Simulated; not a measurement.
# H2TiBi2YIB4, PBE: a self-consistent calculation at fixed positions

Program: an electronic-structure code (development build), plane waves with its own PAW datasets. The cell is a stack of two films. It was generated, and needn't be a real material.

## Input

Lengths are in Å, energies in eV and positions fractional. Keys for the starting density, mixing and convergence are left out.

```yaml
crystal:
  lattice:
    - [3.429646, -0.096121, -0.085943]
    - [0.00948, -3.381798, -0.000305]
    - [-0.344373, 0.009923, 13.566073]
  atoms:
    - { symbol: H, position: [0.698683, 0.527067, 0.066909] }
    - { symbol: H, position: [0.139477, 0.10364, 0.109451] }
    - { symbol: Ti, position: [0.591747, 0.068615, 0.016105] }
    - { symbol: Bi, position: [0.87499, 0.899641, 0.24706] }
    - { symbol: Bi, position: [0.859273, 0.859662, 0.677156] }
    - { symbol: "Y", position: [0.332683, 0.321422, 0.470634] }
    - { symbol: I, position: [0.40735, 0.309759, 0.886833] }
    - { symbol: B, position: [0.354271, 0.960775, 0.338415] }
    - { symbol: B, position: [0.877833, 0.398785, 0.347743] }
    - { symbol: B, position: [0.412498, 0.891714, 0.568267] }
    - { symbol: B, position: [0.9378, 0.358947, 0.57566] }
kpoints:
  mp_grid: { grid: [5, 5, 2], shift: [0.5, 0.0, 0.5] }
magnetization:
  spin_polarized: false
scf:
  occupations: { method: fermi_dirac }
  lower_state_search: "off"
hamiltonian:
  pseudopotentials: { kind: paw }
  xc: pbe
basis:
  ecutwfc: 420
```

## Result

- Free energy: -39290.2154 eV per cell, -3571.8378 eV per atom (its zero depends on the PAW datasets)
- Energy extrapolated to zero smearing: -39290.1431 eV per cell
- Valence electrons: 84
- k-points at the start of the run: 25
- Spin: not polarised

Electrons near each atom are the smooth valence density's integral over a sphere (radii in Å: H 0.66, Ti 1.40, Bi 1.40, Y 1.40, I 1.40, B 1.15). The spheres may overlap, only waves up to 11 Å⁻¹ are summed, and the values aren't ionic charges.

| Atom | Electrons |
|---|---|
| H 1 | 0.70 |
| H 2 | 0.62 |
| Ti 3 | 11.70 |
| Bi 4 | 13.44 |
| Bi 5 | 13.30 |
| Y 6 | 10.10 |
| I 7 | 15.67 |
| B 8 | 3.07 |
| B 9 | 2.96 |
| B 10 | 3.17 |
| B 11 | 3.11 |

Long-wave Fourier components of the smooth valence density, as its integral over the cell times exp(-iG·r), in electrons:

| h k l | d, Å | Re | Im |
|---|---|---|---|
| 0 0 1 | 13.553 | 0.82 | 2.82 |
| 0 0 2 | 6.777 | 2.70 | 4.46 |
| 0 0 3 | 4.518 | 8.54 | 14.7 |
| 1 0 0 | 3.426 | -6.71 | 5.76 |
| 0 0 4 | 3.388 | 4.12 | 6.92 |
| 0 1 0 | 3.380 | 13.6 | -8.38 |
| 1 0 -1 | 3.362 | -16.4 | 8.72 |
| 1 0 1 | 3.283 | -9.56 | -3.56 |
| 0 1 1 | 3.280 | 7.70 | -13.3 |
| 0 1 -1 | 3.279 | -0.05 | -3.09 |
| 1 0 -2 | 3.122 | -32.7 | 2.22 |
| 0 1 2 | 3.026 | 9.35 | -27.6 |
| 0 1 -2 | 3.024 | -21.7 | -7.46 |
| 1 0 2 | 2.997 | -5.57 | -22.8 |

This state isn't known to be the ground state.
